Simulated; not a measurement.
# Mg2Ti4O10, r2SCAN: a self-consistent calculation at fixed positions

Program: an electronic-structure code (development build), plane waves with its own PAW datasets. The cell is strained, with displaced atoms. It was generated, and needn't be a real material.

## Input

Lengths are in Å, energies in eV and positions fractional. Keys for the starting density, mixing and convergence are left out.

```yaml
crystal:
  lattice:
    - [3.717478, 0.021623, -0.000528]
    - [1.830655, -4.912355, 0.016384]
    - [0.001409, 0.034193, -9.788855]
  atoms:
    - { symbol: Mg, position: [0.191703, 0.605709, 0.755715] }
    - { symbol: Mg, position: [0.784125, 0.404439, 0.24884] }
    - { symbol: Ti, position: [0.128449, 0.733307, 0.427097] }
    - { symbol: Ti, position: [0.885165, 0.278443, 0.937775] }
    - { symbol: Ti, position: [0.856966, 0.265487, 0.562212] }
    - { symbol: Ti, position: [0.143164, 0.724887, 0.069192] }
    - { symbol: O, position: [0.779862, 0.444043, 0.745236] }
    - { symbol: O, position: [0.246993, 0.552716, 0.251338] }
    - { symbol: O, position: [0.060661, 0.899153, 0.888889] }
    - { symbol: O, position: [0.963176, 0.103737, 0.378437] }
    - { symbol: O, position: [0.951762, 0.070891, 0.111427] }
    - { symbol: O, position: [0.039156, 0.924267, 0.605019] }
    - { symbol: O, position: [0.322765, 0.377626, 0.942033] }
    - { symbol: O, position: [0.690307, 0.613124, 0.441815] }
    - { symbol: O, position: [0.684157, 0.619924, 0.070073] }
    - { symbol: O, position: [0.323972, 0.367525, 0.5615] }
kpoints:
  mp_grid: { grid: [5, 4, 2], shift: [0.5, 0.5, 0.5] }
magnetization:
  spin_polarized: false
scf:
  occupations: { method: fermi_dirac }
  lower_state_search: "off"
hamiltonian:
  pseudopotentials: { kind: paw }
  xc: r2scan
basis:
  ecutwfc: 500
```

## Result

- Free energy: -19581.5380 eV per cell, -1223.8461 eV per atom (its zero depends on the PAW datasets)
- Energy extrapolated to zero smearing: -19581.5380 eV per cell
- Valence electrons: 128
- k-points at the start of the run: 20
- Spin: not polarised

Electrons near each atom are the smooth valence density's integral over a sphere (radii in Å: Mg 1.40, Ti 1.40, O 0.95). The spheres may overlap, only waves up to 11 Å⁻¹ are summed, and the values aren't ionic charges.

| Atom | Electrons |
|---|---|
| Mg 1 | 9.74 |
| Mg 2 | 10.01 |
| Ti 3 | 11.84 |
| Ti 4 | 11.77 |
| Ti 5 | 12.39 |
| Ti 6 | 12.31 |
| O 7 | 5.80 |
| O 8 | 5.87 |
| O 9 | 5.78 |
| O 10 | 5.79 |
| O 11 | 5.82 |
| O 12 | 5.83 |
| O 13 | 5.85 |
| O 14 | 5.83 |
| O 15 | 5.86 |
| O 16 | 5.82 |

Long-wave Fourier components of the smooth valence density, as its integral over the cell times exp(-iG·r), in electrons:

| h k l | d, Å | Re | Im |
|---|---|---|---|
| 0 0 1 | 9.789 | 0.22 | -1.89 |
| 0 1 0 | 4.923 | -26.0 | -0.14 |
| 0 0 2 | 4.894 | 16.4 | -0.06 |
| 0 1 -1 | 4.410 | -7.73 | 1.29 |
| 0 1 1 | 4.386 | 5.70 | 2.17 |
| 1 0 0 | 3.491 | 37.2 | -0.42 |
| 0 1 -2 | 3.483 | 11.7 | -0.77 |
| 1 1 0 | 3.465 | 39.8 | -0.73 |
| 0 1 2 | 3.459 | 10.8 | -2.41 |
| 1 0 1 | 3.291 | 5.90 | -1.08 |
| 1 0 -1 | 3.285 | -5.21 | -3.01 |
| 1 1 -1 | 3.268 | 4.69 | 2.55 |
| 1 1 1 | 3.264 | -5.70 | -1.95 |
| 0 0 3 | 3.263 | -0.35 | -0.16 |

This state isn't known to be the ground state.
